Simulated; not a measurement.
# Ba4Hg2, PBE: a self-consistent calculation at fixed positions

Program: an electronic-structure code (development build), plane waves with its own PAW datasets. The cell is strained, with displaced atoms. It was generated, and needn't be a real material.

## Input

Lengths are in Å, energies in eV and positions fractional. Keys for the starting density, mixing and convergence are left out.

```yaml
crystal:
  lattice:
    - [0.045871, 8.338376, -0.008742]
    - [4.317214, 0.022935, -0.013488]
    - [2.194466, 2.103965, -7.425255]
  atoms:
    - { symbol: Ba, position: [0.171858, 0.26046, 0.219718] }
    - { symbol: Ba, position: [0.710671, 0.450658, 0.237105] }
    - { symbol: Ba, position: [0.315485, 0.601066, 0.741031] }
    - { symbol: Ba, position: [0.864345, 0.689917, 0.693093] }
    - { symbol: Hg, position: [0.070189, 0.911016, 0.989703] }
    - { symbol: Hg, position: [0.461447, 0.985946, 0.026172] }
kpoints:
  mp_grid: { grid: [3, 4, 3], shift: [0.5, 0.0, 0.0] }
magnetization:
  spin_polarized: false
scf:
  occupations: { method: fermi_dirac }
  lower_state_search: "off"
hamiltonian:
  pseudopotentials: { kind: paw }
  xc: pbe
basis:
  ecutwfc: 420
```

## Result

- Free energy: -51426.0556 eV per cell, -8571.0093 eV per atom (its zero depends on the PAW datasets)
- Energy extrapolated to zero smearing: -51425.9561 eV per cell
- Valence electrons: 80
- k-points at the start of the run: 19
- Spin: not polarised

Electrons near each atom are the smooth valence density's integral over a sphere (radii in Å: Ba 1.40, Hg 1.40). The spheres may overlap, only waves up to 11 Å⁻¹ are summed, and the values aren't ionic charges.

| Atom | Electrons |
|---|---|
| Ba 1 | 7.47 |
| Ba 2 | 7.34 |
| Ba 3 | 7.40 |
| Ba 4 | 7.33 |
| Hg 5 | 18.71 |
| Hg 6 | 18.61 |

Long-wave Fourier components of the smooth valence density, as its integral over the cell times exp(-iG·r), in electrons:

| h k l | d, Å | Re | Im |
|---|---|---|---|
| 1 0 0 | 8.023 | 2.83 | -13.1 |
| 0 0 1 | 7.416 | 35.6 | -2.22 |
| 1 0 1 | 6.381 | 0.10 | -10.3 |
| 1 0 -1 | 4.829 | -3.48 | -16.4 |
| 0 1 1 | 4.152 | 13.8 | 4.08 |
| 0 1 0 | 4.138 | 16.8 | 10.6 |
| 2 0 1 | 4.016 | 9.24 | -6.13 |
| 2 0 0 | 4.011 | 11.6 | -2.55 |
| 1 1 1 | 3.822 | -9.32 | 0.65 |
| 1 -1 0 | 3.783 | -1.73 | -16.4 |
| 1 0 2 | 3.781 | -1.00 | -4.66 |
| 0 0 2 | 3.708 | 11.0 | -8.91 |
| 1 1 0 | 3.580 | -1.44 | -4.83 |
| 1 -1 -1 | 3.566 | -3.84 | -13.2 |

This state isn't known to be the ground state.
